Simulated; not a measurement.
# Al7P8, r2SCAN: a self-consistent calculation at fixed positions

Program: an electronic-structure code (development build), plane waves with its own PAW datasets. The cell is a crystal's, with a point defect. It was generated, and needn't be a real material.

## Input

Lengths are in Å, energies in eV and positions fractional. Keys for the starting density, mixing and convergence are left out.

```yaml
crystal:
  lattice:
    - [0.0, 5.40566074, 5.40566074]
    - [5.40566074, 0.0, 5.40566074]
    - [5.40566074, 5.40566074, 0.0]
  atoms:
    - { symbol: Al, position: [0.0, 0.0, 0.5] }
    - { symbol: Al, position: [0.0, 0.5, 0.0] }
    - { symbol: Al, position: [0.0, 0.5, 0.5] }
    - { symbol: Al, position: [0.5, 0.0, 0.0] }
    - { symbol: Al, position: [0.5, 0.0, 0.5] }
    - { symbol: Al, position: [0.5, 0.5, 0.0] }
    - { symbol: Al, position: [0.5, 0.5, 0.5] }
    - { symbol: P, position: [0.125, 0.125, 0.125], spin: 0.25 }
    - { symbol: P, position: [0.125, 0.125, 0.625], spin: 0.25 }
    - { symbol: P, position: [0.125, 0.625, 0.125], spin: 0.25 }
    - { symbol: P, position: [0.125, 0.625, 0.625] }
    - { symbol: P, position: [0.625, 0.125, 0.125], spin: 0.25 }
    - { symbol: P, position: [0.625, 0.125, 0.625] }
    - { symbol: P, position: [0.625, 0.625, 0.125] }
    - { symbol: P, position: [0.625, 0.625, 0.625] }
kpoints:
  mp_grid: { grid: [3, 3, 3], shift: [0.0, 0.0, 0.0] }
magnetization:
  spin_polarized: true
scf:
  occupations: { method: fermi_dirac }
hamiltonian:
  pseudopotentials: { kind: paw }
  xc: r2scan
basis:
  ecutwfc: 500
total_charge: -2
```

## Result

- Free energy: -9852.4249 eV per cell, -656.8283 eV per atom (its zero depends on the PAW datasets)
- Energy extrapolated to zero smearing: -9852.3623 eV per cell
- Valence electrons: 63
- k-points at the start of the run: 4
- Spin: collinear
- Total spin moment of the cell: about 0.8 μB

Electrons near each atom are the smooth valence density's integral over a sphere (radii in Å: Al 1.40, P 1.39). The spheres may overlap, only waves up to 11 Å⁻¹ are summed, and the values aren't ionic charges. The spin moments are the program's own, from other spheres that don't overlap.

| Atom | Electrons | Spin moment, μB |
|---|---|---|
| Al 1 | 2.45 | 0.00 |
| Al 2 | 2.45 | 0.00 |
| Al 3 | 2.45 | 0.00 |
| Al 4 | 2.45 | 0.00 |
| Al 5 | 2.45 | 0.00 |
| Al 6 | 2.45 | 0.00 |
| Al 7 | 2.44 | 0.00 |
| P 8 | 4.71 | 0.11 |
| P 9 | 4.71 | 0.11 |
| P 10 | 4.71 | 0.11 |
| P 11 | 4.92 | 0.00 |
| P 12 | 4.71 | 0.11 |
| P 13 | 4.92 | 0.00 |
| P 14 | 4.92 | 0.00 |
| P 15 | 4.92 | 0.00 |

Long-wave Fourier components of the smooth valence density, as its integral over the cell times exp(-iG·r), in electrons:

| h k l | d, Å | Re | Im |
|---|---|---|---|
| 0 0 1 | 6.242 | -1.77 | -0.19 |
| 0 1 0 | 6.242 | -1.77 | -0.19 |
| 1 0 0 | 6.242 | -1.77 | -0.19 |
| 1 1 1 | 6.242 | -1.77 | 0.19 |
| 0 1 1 | 5.406 | -1.74 | 0.00 |
| 1 0 1 | 5.406 | -1.74 | 0.00 |
| 1 1 0 | 5.406 | -1.74 | 0.00 |
| 0 1 -1 | 3.822 | -0.89 | 0.00 |
| 1 0 -1 | 3.822 | -0.89 | 0.00 |
| 1 1 2 | 3.822 | -0.89 | 0.00 |
| 1 -1 0 | 3.822 | -0.89 | 0.00 |
| 1 2 1 | 3.822 | -0.89 | 0.00 |
| 2 1 1 | 3.822 | -0.89 | 0.00 |
| 0 1 2 | 3.260 | -0.62 | 0.11 |

This state isn't known to be the ground state.
